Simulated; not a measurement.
# La2Fe2O6, PBE with spin-orbit coupling: a self-consistent calculation at fixed positions

Program: an electronic-structure code (development build), plane waves with its own PAW datasets. The cell is strained, with displaced atoms. It was generated, and needn't be a real material.

## Input

Lengths are in Å, energies in eV and positions fractional. Keys for the starting density, mixing and convergence are left out.

```yaml
crystal:
  lattice:
    - [2.90989, 1.707853, 4.653339]
    - [-2.80068, 1.615986, 4.618678]
    - [-0.024953, -3.388687, 4.659111]
  atoms:
    - { symbol: La, position: [0.24564, 0.253314, 0.244131] }
    - { symbol: La, position: [0.749762, 0.738556, 0.755482] }
    - { symbol: Fe, position: [0.991428, 0.997736, 0.00776] }
    - { symbol: Fe, position: [0.527896, 0.474901, 0.502643] }
    - { symbol: O, position: [0.317239, 0.203016, 0.727404] }
    - { symbol: O, position: [0.762876, 0.299549, 0.184666] }
    - { symbol: O, position: [0.191249, 0.767423, 0.285116] }
    - { symbol: O, position: [0.701175, 0.782463, 0.245182] }
    - { symbol: O, position: [0.231356, 0.705033, 0.803774] }
    - { symbol: O, position: [0.807109, 0.287361, 0.681114] }
kpoints:
  mp_grid: { grid: [4, 4, 4], shift: [0.5, 0.0, 0.5] }
magnetization:
  noncollinear: true
  spin_orbit: true
scf:
  occupations: { method: methfessel_paxton, width: 0.1237 }
hamiltonian:
  pseudopotentials: { kind: paw_fr }
  xc: pbe
basis:
  ecutwfc: 420
```

## Result

- Free energy: -24882.6624 eV per cell, -2488.2662 eV per atom (its zero depends on the PAW datasets)
- Energy extrapolated to zero smearing: -24882.6560 eV per cell
- Valence electrons: 90
- k-points at the start of the run: 32
- Spin: spinor wavefunctions, with every site's spin moment under 0.01 μB

Electrons near each atom are the smooth valence density's integral over a sphere (radii in Å: La 1.40, Fe 1.40, O 0.95). The spheres may overlap, only waves up to 11 Å⁻¹ are summed, and the values aren't ionic charges.

| Atom | Electrons |
|---|---|
| La 1 | 8.03 |
| La 2 | 8.05 |
| Fe 3 | 15.94 |
| Fe 4 | 16.02 |
| O 5 | 5.59 |
| O 6 | 5.61 |
| O 7 | 5.58 |
| O 8 | 5.59 |
| O 9 | 5.58 |
| O 10 | 5.63 |

Long-wave Fourier components of the smooth valence density, as its integral over the cell times exp(-iG·r), in electrons:

| h k l | d, Å | Re | Im |
|---|---|---|---|
| 0 0 1 | 4.761 | 0.38 | -0.70 |
| 1 0 0 | 4.747 | 1.46 | 3.33 |
| 1 1 1 | 4.643 | 0.18 | 0.58 |
| 0 1 0 | 4.603 | -1.62 | -1.60 |
| 0 1 1 | 4.070 | 23.3 | 1.47 |
| 1 1 0 | 4.069 | 22.5 | -1.23 |
| 1 0 1 | 4.038 | 23.3 | -2.93 |
| 1 0 -1 | 2.941 | 20.8 | 0.12 |
| 1 1 2 | 2.880 | 21.4 | -0.20 |
| 2 1 1 | 2.873 | 22.1 | -0.26 |
| 0 1 -1 | 2.860 | 19.6 | 5.05 |
| 1 -1 0 | 2.854 | 19.0 | -5.76 |
| 1 2 1 | 2.819 | 20.5 | -1.00 |
| 0 1 2 | 2.486 | -10.5 | -3.08 |

This state isn't known to be the ground state.
